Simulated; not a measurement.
# SbSe4Na3, a composed functional: a self-consistent calculation at fixed positions

Program: an electronic-structure code (development build), plane waves with its own PAW datasets. The cell is a slab in vacuum. It was generated, and needn't be a real material.

## Input

Lengths are in Å, energies in eV and positions fractional. Keys for the starting density, mixing and convergence are left out.

```yaml
crystal:
  lattice:
    - [6.264514, 0.0, 0.0]
    - [-2.006559, 6.251106, 0.0]
    - [0.0, 0.0, 20.21961482]
  atoms:
    - { symbol: Sb, position: [0.919924, 0.918124, 0.42346305] }
    - { symbol: Se, position: [0.098504, 0.107286, 0.51941726] }
    - { symbol: Se, position: [0.909729, 0.529041, 0.42398663] }
    - { symbol: Se, position: [0.514015, 0.917275, 0.42170627] }
    - { symbol: Se, position: [0.6048, 0.618191, 0.57961613] }
    - { symbol: Na, position: [0.168487, 0.683827, 0.54990303] }
    - { symbol: Na, position: [0.40857, 0.402603, 0.42038387] }
    - { symbol: Na, position: [0.672447, 0.184099, 0.55015829] }
kpoints:
  mp_grid: { grid: [3, 3, 1], shift: [0.0, 0.5, 0.0] }
magnetization:
  spin_polarized: false
scf:
  occupations: { method: fermi_dirac }
  lower_state_search: "off"
hamiltonian:
  pseudopotentials: { kind: paw }
  xc: { exchange: { rpw86: 0.45, pbe: 0.55 }, correlation: pbe }
efield:
  axis: 3
  dipole_correction: true
basis:
  ecutwfc: 420
```

## Result

- Free energy: -32918.3908 eV per cell, -4114.7988 eV per atom (its zero depends on the PAW datasets)
- Energy extrapolated to zero smearing: -32918.2612 eV per cell
- Valence electrons: 106
- k-points at the start of the run: 5
- Spin: not polarised

Electrons near each atom are the smooth valence density's integral over a sphere (radii in Å: Sb 1.40, Se 1.40, Na 1.40). The spheres may overlap, only waves up to 11 Å⁻¹ are summed, and the values aren't ionic charges.

| Atom | Electrons |
|---|---|
| Sb 1 | 13.17 |
| Se 2 | 15.06 |
| Se 3 | 14.92 |
| Se 4 | 14.91 |
| Se 5 | 14.75 |
| Na 6 | 8.19 |
| Na 7 | 8.16 |
| Na 8 | 8.18 |

Long-wave Fourier components of the smooth valence density, as its integral over the cell times exp(-iG·r), in electrons:

| h k l | d, Å | Re | Im |
|---|---|---|---|
| 0 0 1 | 20.220 | -95.5 | -10.8 |
| 0 0 2 | 10.110 | 67.4 | 17.4 |
| 0 0 3 | 6.740 | -30.2 | -17.2 |
| 0 1 0 | 6.251 | 3.45 | 12.4 |
| 0 1 1 | 5.972 | -2.55 | -15.0 |
| 0 1 -1 | 5.972 | -5.91 | -4.68 |
| 1 0 0 | 5.965 | 2.61 | 11.4 |
| 1 0 1 | 5.721 | -2.12 | -13.8 |
| 1 0 -1 | 5.721 | -5.35 | -4.38 |
| 0 1 2 | 5.317 | 3.22 | 11.3 |
| 0 1 -2 | 5.317 | 9.47 | -5.37 |
| 1 -1 0 | 5.178 | 10.5 | -1.34 |
| 1 0 2 | 5.137 | 3.70 | 10.5 |
| 1 0 -2 | 5.137 | 9.74 | -4.85 |

This state isn't known to be the ground state.
